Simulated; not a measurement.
# Pr4Cu4S8, PBE +U: a self-consistent calculation at fixed positions

Program: an electronic-structure code (development build), plane waves with its own PAW datasets. The cell matches entry 1531685 of the Crystallography Open Database, at 1.026 times its volume per atom.

## Input

Lengths are in Å, energies in eV and positions fractional. Keys for the starting density, mixing and convergence are left out.

```yaml
crystal:
  lattice:
    - [6.61423269, 0.0, 0.0]
    - [0.0, 7.28774016, 0.0]
    - [-1.04624145, 0.0, 6.8483817]
  atoms:
    - { symbol: Pr, position: [0.80755, 0.05263, 0.19761], spin: 2.0 }
    - { symbol: Pr, position: [0.19245, 0.55263, 0.30239], spin: -2.0 }
    - { symbol: Pr, position: [0.19245, 0.94737, 0.80239], spin: 2.0 }
    - { symbol: Pr, position: [0.80755, 0.44737, 0.69761], spin: -2.0 }
    - { symbol: Cu, position: [0.4135, 0.1558, 0.4372], spin: 1.0 }
    - { symbol: Cu, position: [0.5865, 0.6558, 0.0628], spin: -1.0 }
    - { symbol: Cu, position: [0.5865, 0.8442, 0.5628], spin: 1.0 }
    - { symbol: Cu, position: [0.4135, 0.3442, 0.9372], spin: -1.0 }
    - { symbol: S, position: [0.4116, 0.6161, 0.7196] }
    - { symbol: S, position: [0.5884, 0.1161, 0.7804] }
    - { symbol: S, position: [0.5884, 0.3839, 0.2804] }
    - { symbol: S, position: [0.4116, 0.8839, 0.2196] }
    - { symbol: S, position: [0.0832, 0.2279, 0.5008] }
    - { symbol: S, position: [0.9168, 0.7279, 0.9992] }
    - { symbol: S, position: [0.9168, 0.7721, 0.4992] }
    - { symbol: S, position: [0.0832, 0.2721, 0.0008] }
kpoints:
  mp_grid: { grid: [3, 3, 3], shift: [0.0, 0.5, 0.0] }
magnetization:
  spin_polarized: true
scf:
  occupations: { method: gaussian, width: 0.0342 }
hamiltonian:
  pseudopotentials: { kind: paw }
  xc: pbe
  hubbard:
    projectors: all-electron-ortho-atomic
    sites:
      - { species: Cu, l: d, u_eff: 5.18 }
      - { species: Pr, l: f, u_eff: 7.06 }
basis:
  ecutwfc: 420
```

## Result

- Free energy: -61473.0226 eV per cell, -3842.0639 eV per atom (its zero depends on the PAW datasets)
- Energy extrapolated to zero smearing: -61473.0226 eV per cell
- Valence electrons: 176
- k-points at the start of the run: 14
- Spin: collinear
- Total spin moment of the cell: about 0.0 μB

Electrons near each atom are the smooth valence density's integral over a sphere (radii in Å: Pr 1.40, Cu 1.40, S 1.32). The spheres may overlap, only waves up to 11 Å⁻¹ are summed, and the values aren't ionic charges. The spin moments are the program's own, from other spheres that don't overlap.

| Atom | Electrons | Spin moment, μB |
|---|---|---|
| Pr 1 | 10.28 | 1.98 |
| Pr 2 | 10.28 | -1.98 |
| Pr 3 | 10.28 | 1.98 |
| Pr 4 | 10.28 | -1.98 |
| Cu 5 | 18.60 | 0.00 |
| Cu 6 | 18.60 | 0.00 |
| Cu 7 | 18.60 | 0.00 |
| Cu 8 | 18.60 | 0.00 |
| S 9 | 5.41 | 0.00 |
| S 10 | 5.41 | 0.00 |
| S 11 | 5.41 | 0.00 |
| S 12 | 5.41 | 0.00 |
| S 13 | 5.43 | 0.00 |
| S 14 | 5.43 | 0.00 |
| S 15 | 5.43 | 0.00 |
| S 16 | 5.43 | 0.00 |

Long-wave Fourier components of the smooth valence density, as its integral over the cell times exp(-iG·r), in electrons:

| h k l | d, Å | Re | Im |
|---|---|---|---|
| 1 0 0 | 6.538 | -45.8 | 0.00 |
| 0 1 1 | 4.991 | -24.0 | 0.00 |
| 0 1 -1 | 4.991 | -24.0 | 0.00 |
| 1 1 0 | 4.867 | -21.0 | 0.00 |
| 1 -1 0 | 4.867 | 21.0 | 0.00 |
| 1 1 -1 | 4.196 | 15.2 | 0.00 |
| 1 -1 -1 | 4.196 | 15.2 | 0.00 |
| 1 1 1 | 3.772 | 39.3 | 0.00 |
| 1 -1 1 | 3.772 | 39.3 | 0.00 |
| 0 2 0 | 3.644 | -13.8 | 0.00 |
| 0 0 2 | 3.424 | 23.6 | 0.00 |
| 2 0 0 | 3.269 | 21.2 | 0.00 |
| 1 0 -2 | 3.241 | -56.9 | 0.00 |
| 0 2 1 | 3.217 | -24.0 | 0.00 |

This state isn't known to be the ground state. An open f shell has many self-consistent states, and a run often ends in a higher one.
